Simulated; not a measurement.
# Pr2Se6Yb2, PBE: a self-consistent calculation at fixed positions

Program: an electronic-structure code (development build), plane waves with its own PAW datasets. The cell is disordered. It was generated, and needn't be a real material.

## Input

Lengths are in Å, energies in eV and positions fractional. Keys for the starting density, mixing and convergence are left out.

```yaml
crystal:
  lattice:
    - [6.959802, 0.033462, -2.564362]
    - [-1.229798, 5.352324, -1.215961]
    - [-0.46643, 0.97353, 7.380862]
  atoms:
    - { symbol: Pr, position: [0.707479, 0.632272, 0.730362] }
    - { symbol: Pr, position: [0.351162, 0.077905, 0.457936] }
    - { symbol: Se, position: [0.755738, 0.660341, 0.286923] }
    - { symbol: Se, position: [0.096243, 0.715886, 0.602082] }
    - { symbol: Se, position: [0.614688, 0.164145, 0.232174] }
    - { symbol: Se, position: [0.457332, 0.946564, 0.875418] }
    - { symbol: Yb, position: [0.32875, 0.462279, 0.971012] }
    - { symbol: Yb, position: [0.949519, 0.301672, 0.115529] }
    - { symbol: Se, position: [0.141013, 0.941145, 0.952904] }
    - { symbol: Se, position: [0.85342, 0.093372, 0.582812] }
kpoints:
  mp_grid: { grid: [3, 3, 3], shift: [0.5, 0.5, 0.0] }
magnetization:
  spin_polarized: false
scf:
  occupations: { method: fermi_dirac }
  lower_state_search: "off"
hamiltonian:
  pseudopotentials: { kind: paw }
  xc: pbe
basis:
  ecutwfc: 420
```

## Result

- Free energy: -74277.3143 eV per cell, -7427.7314 eV per atom (its zero depends on the PAW datasets)
- Energy extrapolated to zero smearing: -74276.6706 eV per cell
- Valence electrons: 170
- k-points at the start of the run: 14
- Spin: not polarised

Electrons near each atom are the smooth valence density's integral over a sphere (radii in Å: Pr 1.40, Se 1.40, Yb 1.40). The spheres may overlap, only waves up to 11 Å⁻¹ are summed, and the values aren't ionic charges.

| Atom | Electrons |
|---|---|
| Pr 1 | 10.38 |
| Pr 2 | 10.38 |
| Se 3 | 14.92 |
| Se 4 | 14.97 |
| Se 5 | 15.05 |
| Se 6 | 15.11 |
| Yb 7 | 22.01 |
| Yb 8 | 22.00 |
| Se 9 | 15.06 |
| Se 10 | 14.89 |

Long-wave Fourier components of the smooth valence density, as its integral over the cell times exp(-iG·r), in electrons:

| h k l | d, Å | Re | Im |
|---|---|---|---|
| 0 0 1 | 6.770 | 24.4 | -0.90 |
| 1 0 0 | 6.697 | 6.85 | 1.76 |
| 1 0 -1 | 6.221 | -32.6 | -24.0 |
| 0 1 0 | 5.526 | 9.94 | -6.56 |
| 1 -1 0 | 4.673 | -12.0 | -1.09 |
| 0 1 -1 | 4.606 | 13.6 | -25.2 |
| 1 -1 -1 | 4.197 | 2.27 | 13.7 |
| 1 1 -1 | 4.069 | 9.92 | -25.3 |
| 0 1 1 | 4.016 | -39.7 | -5.69 |
| 1 0 1 | 4.003 | 15.1 | -25.2 |
| 1 1 0 | 3.943 | 2.29 | -1.88 |
| 1 0 -2 | 3.700 | -8.80 | -6.57 |
| 2 0 -1 | 3.665 | 12.7 | 6.38 |
| 1 -1 1 | 3.570 | 1.85 | 22.8 |

This state isn't known to be the ground state.
